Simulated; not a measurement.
# YS2Cs, a composed functional: a self-consistent calculation at fixed positions

Program: an electronic-structure code (development build), plane waves with its own PAW datasets. The cell is a known structure type with other elements put in, at an estimated volume. It was generated, and needn't be a real material.

## Input

Lengths are in Å, energies in eV and positions fractional. Keys for the starting density, mixing and convergence are left out.

```yaml
crystal:
  lattice:
    - [2.112978, 3.659784, 0.0]
    - [-2.112978, 3.659784, 0.0]
    - [0.0, -2.439856, 7.575691]
  atoms:
    - { symbol: "Y", position: [0.5, 0.5, 0.5] }
    - { symbol: S, position: [0.2334, 0.2334, 0.7002] }
    - { symbol: S, position: [0.7666, 0.7666, 0.2998] }
    - { symbol: Cs, position: [0.0, 0.0, 0.0] }
kpoints:
  mp_grid: { grid: [3, 3, 2], shift: [0, 0, 0] }
magnetization:
  spin_polarized: false
scf:
  occupations: { method: methfessel_paxton, width: 0.0174 }
hamiltonian:
  pseudopotentials: { kind: paw }
  xc:
    exchange: hjs_pbesol
    correlation: pbesol
    exx: { coeff: 0.254, omega: 0.182 }
basis:
  ecutwfc: 420
```

## Result

The hybrid ran on the mesh above. Its free energy and density were then corrected to a 5×5×3 mesh, by adding the change that a PBEsol run showed between the two meshes.

- Free energy: -11215.7817 eV per cell, -2803.9454 eV per atom (its zero depends on the PAW datasets)
- Valence electrons: 32
- k-points at the start of the run: 8
- Spin: not polarised

Electrons near each atom are the smooth valence density's integral over a sphere (radii in Å: Y 1.40, S 1.32, Cs 1.40). The spheres may overlap, only waves up to 11 Å⁻¹ are summed, and the values aren't ionic charges.

| Atom | Electrons |
|---|---|
| Y 1 | 8.63 |
| S 2 | 5.34 |
| S 3 | 5.34 |
| Cs 4 | 6.72 |

Long-wave Fourier components of the smooth valence density, as the integral over the cell of the density times exp(-iG·r), in electrons:

| h k l | d, Å | Re | Im |
|---|---|---|---|
| 0 0 1 | 7.576 | -5.37 | 0.00 |
| 0 0 2 | 3.788 | 4.81 | 0.00 |
| 0 1 0 | 3.613 | -1.29 | 0.00 |
| 1 0 0 | 3.613 | -1.29 | 0.00 |
| 1 1 -1 | 3.613 | -1.29 | 0.00 |
| 0 1 -1 | 3.484 | 3.28 | 0.00 |
| 1 0 -1 | 3.484 | 3.28 | 0.00 |
| 1 1 0 | 3.484 | 3.29 | 0.00 |
| 0 1 1 | 3.077 | 13.6 | 0.00 |
| 1 0 1 | 3.077 | 13.6 | 0.00 |
| 1 1 -2 | 3.077 | 13.6 | 0.00 |
| 0 1 -2 | 2.851 | 0.21 | 0.00 |
| 1 0 -2 | 2.851 | 0.21 | 0.00 |
| 1 1 1 | 2.851 | 0.21 | 0.00 |

This state isn't known to be the ground state.
